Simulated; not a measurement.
# Ce4Pd4Pb2, a composed functional: a self-consistent calculation at fixed positions

Program: an electronic-structure code (development build), plane waves with its own PAW datasets. The cell is strained, with displaced atoms. It was generated, and needn't be a real material.

## Input

Lengths are in Å, energies in eV and positions fractional. Keys for the starting density, mixing and convergence are left out.

```yaml
crystal:
  lattice:
    - [8.125104, -0.011032, 0.008943]
    - [-0.011032, 8.030106, 0.055968]
    - [0.004371, 0.027355, 3.942169]
  atoms:
    - { symbol: Ce, position: [0.173912, 0.673445, 0.501297] }
    - { symbol: Ce, position: [0.322693, 0.177393, 0.486591] }
    - { symbol: Ce, position: [0.817251, 0.321637, 0.49988] }
    - { symbol: Ce, position: [0.678794, 0.828029, 0.498826] }
    - { symbol: Pd, position: [0.378852, 0.872152, 0.9883] }
    - { symbol: Pd, position: [0.12278, 0.373686, 0.993733] }
    - { symbol: Pd, position: [0.622275, 0.125087, 0.001649] }
    - { symbol: Pd, position: [0.872983, 0.627815, 0.986501] }
    - { symbol: Pb, position: [0.007161, 0.997299, 0.01169] }
    - { symbol: Pb, position: [0.495452, 0.499413, 0.006197] }
kpoints:
  mp_grid: { grid: [3, 3, 5], shift: [0.5, 0.0, 0.0] }
magnetization:
  spin_polarized: false
scf:
  occupations: { method: fermi_dirac }
  lower_state_search: "off"
hamiltonian:
  pseudopotentials: { kind: paw }
  xc: { exchange: { rpw86: 0.24, b88: 0.76 }, correlation: pbe }
basis:
  ecutwfc: 420
```

## Result

- Free energy: -78349.5103 eV per cell, -7834.9510 eV per atom (its zero depends on the PAW datasets)
- Energy extrapolated to zero smearing: -78349.0467 eV per cell
- Valence electrons: 148
- k-points at the start of the run: 23
- Spin: not polarised

Electrons near each atom are the smooth valence density's integral over a sphere (radii in Å: Ce 1.40, Pd 1.40, Pb 1.40). The spheres may overlap, only waves up to 11 Å⁻¹ are summed, and the values aren't ionic charges.

| Atom | Electrons |
|---|---|
| Ce 1 | 9.29 |
| Ce 2 | 9.29 |
| Ce 3 | 9.28 |
| Ce 4 | 9.29 |
| Pd 5 | 17.27 |
| Pd 6 | 17.27 |
| Pd 7 | 17.29 |
| Pd 8 | 17.27 |
| Pb 9 | 12.06 |
| Pb 10 | 12.05 |

Long-wave Fourier components of the smooth valence density, as its integral over the cell times exp(-iG·r), in electrons:

| h k l | d, Å | Re | Im |
|---|---|---|---|
| 1 0 0 | 8.125 | -0.52 | -0.24 |
| 0 1 0 | 8.030 | 0.23 | 0.18 |
| 1 -1 0 | 5.719 | -15.4 | -0.12 |
| 1 1 0 | 5.703 | -16.0 | 0.63 |
| 2 0 0 | 4.062 | 3.68 | -0.72 |
| 0 2 0 | 4.015 | 2.12 | 0.42 |
| 0 0 1 | 3.942 | 48.1 | 0.98 |
| 2 -1 0 | 3.629 | 21.9 | -1.44 |
| 2 1 0 | 3.621 | -20.5 | -0.94 |
| 1 -2 0 | 3.603 | -20.0 | -0.62 |
| 1 2 0 | 3.595 | 19.6 | -0.56 |
| 0 1 1 | 3.558 | -1.68 | -0.66 |
| 1 0 1 | 3.550 | -0.47 | -0.01 |
| 1 0 -1 | 3.543 | -0.32 | -1.01 |

This state isn't known to be the ground state.
